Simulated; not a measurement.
# Eu2As2Ag2Sb3Yb3, PBE: a self-consistent calculation at fixed positions

Program: an electronic-structure code (development build), plane waves with its own PAW datasets. The cell is a stack of two films. It was generated, and needn't be a real material.

## Input

Lengths are in Å, energies in eV and positions fractional. Keys for the starting density, mixing and convergence are left out.

```yaml
crystal:
  lattice:
    - [4.440121, -0.036617, -0.044888]
    - [2.251772, -3.984589, 0.003536]
    - [-0.198458, -0.13263, 20.351292]
  atoms:
    - { symbol: Eu, position: [0.785729, 0.81505, 0.164466] }
    - { symbol: Eu, position: [0.818802, 0.855595, 0.369433] }
    - { symbol: As, position: [0.129416, 0.167953, 0.268925] }
    - { symbol: As, position: [0.479568, 0.429303, 0.041826] }
    - { symbol: Ag, position: [0.083397, 0.23283, 0.05521] }
    - { symbol: Ag, position: [0.434444, 0.47903, 0.288382] }
    - { symbol: Sb, position: [0.298063, 0.467644, 0.514869] }
    - { symbol: Sb, position: [0.585982, 0.741558, 0.669837] }
    - { symbol: Sb, position: [0.878206, 0.114193, 0.84482] }
    - { symbol: Yb, position: [0.877975, 0.087804, 0.608176] }
    - { symbol: Yb, position: [0.291672, 0.520152, 0.76752] }
    - { symbol: Yb, position: [0.523856, 0.839944, 0.915516] }
kpoints:
  mp_grid: { grid: [5, 5, 1], shift: [0.0, 0.0, 0.0] }
magnetization:
  spin_polarized: false
scf:
  occupations: { method: fermi_dirac }
  lower_state_search: "off"
hamiltonian:
  pseudopotentials: { kind: paw }
  xc: pbe
basis:
  ecutwfc: 420
```

## Result

- Free energy: -103257.2573 eV per cell, -8604.7714 eV per atom (its zero depends on the PAW datasets)
- Energy extrapolated to zero smearing: -103256.1252 eV per cell
- Valence electrons: 219
- k-points at the start of the run: 13
- Spin: not polarised

Electrons near each atom are the smooth valence density's integral over a sphere (radii in Å: Eu 1.40, As 1.40, Ag 1.40, Sb 1.40, Yb 1.40). The spheres may overlap, only waves up to 11 Å⁻¹ are summed, and the values aren't ionic charges.

| Atom | Electrons |
|---|---|
| Eu 1 | 14.63 |
| Eu 2 | 14.69 |
| As 3 | 14.11 |
| As 4 | 14.15 |
| Ag 5 | 18.25 |
| Ag 6 | 18.22 |
| Sb 7 | 13.02 |
| Sb 8 | 13.35 |
| Sb 9 | 13.43 |
| Yb 10 | 22.10 |
| Yb 11 | 22.08 |
| Yb 12 | 22.01 |

Long-wave Fourier components of the smooth valence density, as its integral over the cell times exp(-iG·r), in electrons:

| h k l | d, Å | Re | Im |
|---|---|---|---|
| 0 0 1 | 20.347 | 14.0 | 7.31 |
| 0 0 2 | 10.173 | -17.6 | -4.03 |
| 0 0 3 | 6.782 | 21.3 | 17.6 |
| 0 0 4 | 5.087 | -4.24 | -38.8 |
| 0 0 5 | 4.069 | -11.1 | -15.8 |
| 0 1 0 | 3.966 | -1.50 | -1.97 |
| 0 1 1 | 3.902 | -8.76 | 0.05 |
| 1 1 0 | 3.901 | 18.3 | 15.6 |
| 0 1 -1 | 3.883 | 11.0 | -6.66 |
| 1 0 0 | 3.847 | -11.3 | -0.81 |
| 1 1 -1 | 3.839 | -17.5 | -49.0 |
| 1 1 1 | 3.823 | -15.0 | -10.1 |
| 1 0 -1 | 3.796 | -12.4 | 4.24 |
| 1 0 1 | 3.764 | -15.0 | -14.8 |

This state isn't known to be the ground state.
